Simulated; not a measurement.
# Al3LaPd2, PBE with spin-orbit coupling: a self-consistent calculation at fixed positions

Program: an electronic-structure code (development build), plane waves with its own PAW datasets. The cell is a known structure type with other elements put in, then strained and with its atoms displaced. It was generated, and needn't be a real material.

## Input

Lengths are in Å, energies in eV and positions fractional. Keys for the starting density, mixing and convergence are left out.

```yaml
crystal:
  lattice:
    - [5.336516, -0.070574, 0.007322]
    - [-2.729377, 4.561752, -0.007489]
    - [0.005751, -0.003472, 4.052713]
  atoms:
    - { symbol: Al, position: [0.495633, 0.008331, 0.502404] }
    - { symbol: Al, position: [0.499485, 0.505924, 0.507278] }
    - { symbol: Al, position: [0.999647, 0.515439, 0.505723] }
    - { symbol: La, position: [0.010507, 0.995491, 0.987471] }
    - { symbol: Pd, position: [0.335115, 0.663482, 0.988616] }
    - { symbol: Pd, position: [0.664478, 0.334709, 0.0135] }
kpoints:
  mp_grid: { grid: [4, 4, 5], shift: [0.0, 0.5, 0.5] }
magnetization:
  noncollinear: true
  spin_orbit: true
scf:
  occupations: { method: fermi_dirac }
hamiltonian:
  pseudopotentials: { kind: paw_fr }
  xc: pbe
basis:
  ecutwfc: 420
```

## Result

- Free energy: -21821.8721 eV per cell, -3636.9787 eV per atom (its zero depends on the PAW datasets)
- Energy extrapolated to zero smearing: -21821.8377 eV per cell
- Valence electrons: 56
- k-points at the start of the run: 40
- Spin: spinor wavefunctions, with every site's spin moment under 0.01 μB

Electrons near each atom are the smooth valence density's integral over a sphere (radii in Å: Al 1.40, La 1.40, Pd 1.40). The spheres may overlap, only waves up to 11 Å⁻¹ are summed, and the values aren't ionic charges.

| Atom | Electrons |
|---|---|
| Al 1 | 2.59 |
| Al 2 | 2.56 |
| Al 3 | 2.58 |
| La 4 | 8.37 |
| Pd 5 | 17.68 |
| Pd 6 | 17.69 |

Long-wave Fourier components of the smooth valence density, as the integral over the cell of the density times exp(-iG·r), in electrons:

| h k l | d, Å | Re | Im |
|---|---|---|---|
| 1 -1 0 | 4.651 | -8.78 | -0.84 |
| 1 0 0 | 4.543 | -9.74 | -0.53 |
| 0 1 0 | 4.525 | -9.76 | 0.24 |
| 0 0 1 | 4.053 | 30.3 | 0.42 |
| 1 -1 1 | 3.060 | -8.16 | 0.17 |
| 1 -1 -1 | 3.050 | -4.94 | -0.62 |
| 1 0 1 | 3.027 | -5.74 | 0.11 |
| 1 0 -1 | 3.022 | -8.98 | -0.65 |
| 0 1 -1 | 3.022 | -5.78 | -0.34 |
| 0 1 1 | 3.017 | -8.99 | 0.34 |
| 2 -1 0 | 2.667 | 23.8 | -0.58 |
| 1 -2 0 | 2.657 | 23.7 | -0.60 |
| 1 1 0 | 2.596 | 23.2 | 0.06 |
| 2 -2 0 | 2.325 | -7.57 | -0.32 |

This state isn't known to be the ground state.
